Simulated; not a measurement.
# In4O8Cd2, a composed functional: a self-consistent calculation at fixed positions

Program: an electronic-structure code (development build), plane waves with its own PAW datasets. The cell is strained, with displaced atoms. It was generated, and needn't be a real material.

## Input

Lengths are in Å, energies in eV and positions fractional. Keys for the starting density, mixing and convergence are left out.

```yaml
crystal:
  lattice:
    - [-0.000653, 4.702061, 4.707445]
    - [4.695225, 0.001883, 4.704908]
    - [4.69817, 4.70247, -0.001062]
  atoms:
    - { symbol: In, position: [0.623462, 0.606313, 0.624518] }
    - { symbol: In, position: [0.13733, 0.605694, 0.621014] }
    - { symbol: In, position: [0.601861, 0.623321, 0.130533] }
    - { symbol: In, position: [0.637621, 0.141234, 0.642511] }
    - { symbol: O, position: [0.868028, 0.856301, 0.846555] }
    - { symbol: O, position: [0.84461, 0.385017, 0.376974] }
    - { symbol: O, position: [0.855027, 0.862693, 0.424714] }
    - { symbol: O, position: [0.367783, 0.859719, 0.396684] }
    - { symbol: O, position: [0.408907, 0.874337, 0.845553] }
    - { symbol: O, position: [0.36892, 0.408075, 0.380534] }
    - { symbol: O, position: [0.848566, 0.399512, 0.856284] }
    - { symbol: O, position: [0.381477, 0.375599, 0.867903] }
    - { symbol: Cd, position: [0.011484, 0.99535, 0.990018] }
    - { symbol: Cd, position: [0.245143, 0.264959, 0.237918] }
kpoints:
  mp_grid: { grid: [4, 4, 4], shift: [0.5, 0.0, 0.5] }
magnetization:
  spin_polarized: false
scf:
  occupations: { method: gaussian, width: 0.0314 }
  lower_state_search: "off"
hamiltonian:
  pseudopotentials: { kind: paw }
  xc: { exchange: { b88: 0.79, slater: 0.21 }, correlation: pbe }
basis:
  ecutwfc: 420
```

## Result

- Free energy: -43257.9776 eV per cell, -3089.8555 eV per atom (its zero depends on the PAW datasets)
- Energy extrapolated to zero smearing: -43257.9776 eV per cell
- Valence electrons: 140
- k-points at the start of the run: 32
- Spin: not polarised

Electrons near each atom are the smooth valence density's integral over a sphere (radii in Å: In 1.40, O 0.95, Cd 1.40). The spheres may overlap, only waves up to 11 Å⁻¹ are summed, and the values aren't ionic charges.

| Atom | Electrons |
|---|---|
| In 1 | 11.52 |
| In 2 | 11.53 |
| In 3 | 11.43 |
| In 4 | 11.55 |
| O 5 | 5.60 |
| O 6 | 5.63 |
| O 7 | 5.55 |
| O 8 | 5.57 |
| O 9 | 5.58 |
| O 10 | 5.64 |
| O 11 | 5.59 |
| O 12 | 5.66 |
| Cd 13 | 18.68 |
| Cd 14 | 18.87 |

Long-wave Fourier components of the smooth valence density, as its integral over the cell times exp(-iG·r), in electrons:

| h k l | d, Å | Re | Im |
|---|---|---|---|
| 0 0 1 | 5.431 | 0.07 | 3.12 |
| 1 0 0 | 5.430 | -0.96 | -2.13 |
| 1 1 1 | 5.429 | -1.62 | 1.96 |
| 0 1 0 | 5.426 | -4.44 | -1.44 |
| 1 1 0 | 4.707 | 3.78 | 0.31 |
| 1 0 1 | 4.701 | -4.62 | -2.00 |
| 0 1 1 | 4.697 | 2.55 | 1.37 |
| 2 1 1 | 3.327 | 28.4 | -1.80 |
| 1 0 -1 | 3.326 | 29.4 | -2.81 |
| 0 1 -1 | 3.326 | 28.8 | -5.23 |
| 1 1 2 | 3.324 | 28.8 | 0.56 |
| 1 2 1 | 3.323 | 30.1 | 2.67 |
| 1 -1 0 | 3.322 | 28.8 | 1.37 |
| 2 1 0 | 2.838 | 20.3 | 24.4 |

This state isn't known to be the ground state.
